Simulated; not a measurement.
# Pr2O2I2, PBE with spin-orbit coupling: a self-consistent calculation at fixed positions

Program: an electronic-structure code (development build), plane waves with its own PAW datasets. The cell is strained, with displaced atoms. It was generated, and needn't be a real material.

## Input

Lengths are in Å, energies in eV and positions fractional. Keys for the starting density, mixing and convergence are left out.

```yaml
crystal:
  lattice:
    - [4.012615, 0.057313, 0.020317]
    - [0.057313, 4.086003, 0.044776]
    - [0.045557, 0.1004, 9.186571]
  atoms:
    - { symbol: Pr, position: [0.984616, 0.493103, 0.133374], spin: 2, spin_axis: [0.00496, 0.01093, 0.99993] }
    - { symbol: Pr, position: [0.491877, 0.981431, 0.850124], spin: 2, spin_axis: [0.00496, 0.01093, 0.99993] }
    - { symbol: O, position: [0.012973, 0.015348, 0.997419] }
    - { symbol: O, position: [0.472323, 0.503133, 0.995442] }
    - { symbol: I, position: [0.001592, 0.511544, 0.670502] }
    - { symbol: I, position: [0.446295, 0.994704, 0.362101] }
kpoints:
  mp_grid: { grid: [5, 5, 2], shift: [0.5, 0.5, 0.0] }
magnetization:
  noncollinear: true
  spin_orbit: true
scf:
  occupations: { method: fermi_dirac, width: 0.0811 }
hamiltonian:
  pseudopotentials: { kind: paw_fr }
  xc: pbe
basis:
  ecutwfc: 420
```

## Result

- Free energy: -30059.5384 eV per cell, -5009.9231 eV per atom (its zero depends on the PAW datasets)
- Energy extrapolated to zero smearing: -30059.4447 eV per cell
- Valence electrons: 72
- k-points at the start of the run: 50
- Spin: spinor wavefunctions
- Total spin moment of the cell: about (0.5, 0.1, 3.6) μB

Electrons near each atom are the smooth valence density's integral over a sphere (radii in Å: Pr 1.40, O 0.95, I 1.40). The spheres may overlap, only waves up to 11 Å⁻¹ are summed, and the values aren't ionic charges. The spin moments are the program's own, under a smooth weight round each atom that overlaps its neighbours', so an atom can show some of a neighbour's spin and they needn't add up to the total.

| Atom | Electrons | Spin moment (x, y, z), μB |
|---|---|---|
| Pr 1 | 10.40 | 0.19, -0.03, 1.67 |
| Pr 2 | 10.42 | 0.25, 0.14, 1.70 |
| O 3 | 5.66 | 0.00, 0.00, 0.00 |
| O 4 | 5.66 | 0.00, 0.00, 0.00 |
| I 5 | 15.17 | 0.00, 0.00, -0.01 |
| I 6 | 15.12 | 0.00, 0.00, -0.01 |

Long-wave Fourier components of the smooth valence density, as its integral over the cell times exp(-iG·r), in electrons:

| h k l | d, Å | Re | Im |
|---|---|---|---|
| 0 0 1 | 9.185 | 8.38 | 2.85 |
| 0 0 2 | 4.592 | -2.05 | 2.15 |
| 0 1 0 | 4.084 | -0.03 | 1.51 |
| 1 0 0 | 4.011 | 0.73 | -5.25 |
| 0 1 1 | 3.762 | -4.06 | -9.25 |
| 0 1 -1 | 3.702 | -1.26 | 7.68 |
| 1 0 1 | 3.689 | 0.12 | 9.36 |
| 1 0 -1 | 3.663 | 4.23 | -6.27 |
| 0 1 2 | 3.085 | 2.12 | 29.2 |
| 0 0 3 | 3.062 | 18.1 | -7.10 |
| 1 0 2 | 3.035 | 1.40 | -29.9 |
| 0 1 -2 | 3.019 | 3.26 | -30.5 |
| 1 0 -2 | 3.007 | -6.83 | 28.6 |
| 1 1 0 | 2.903 | -20.8 | -4.51 |

This state isn't known to be the ground state. An open f shell has many self-consistent states, and a run often ends in a higher one.
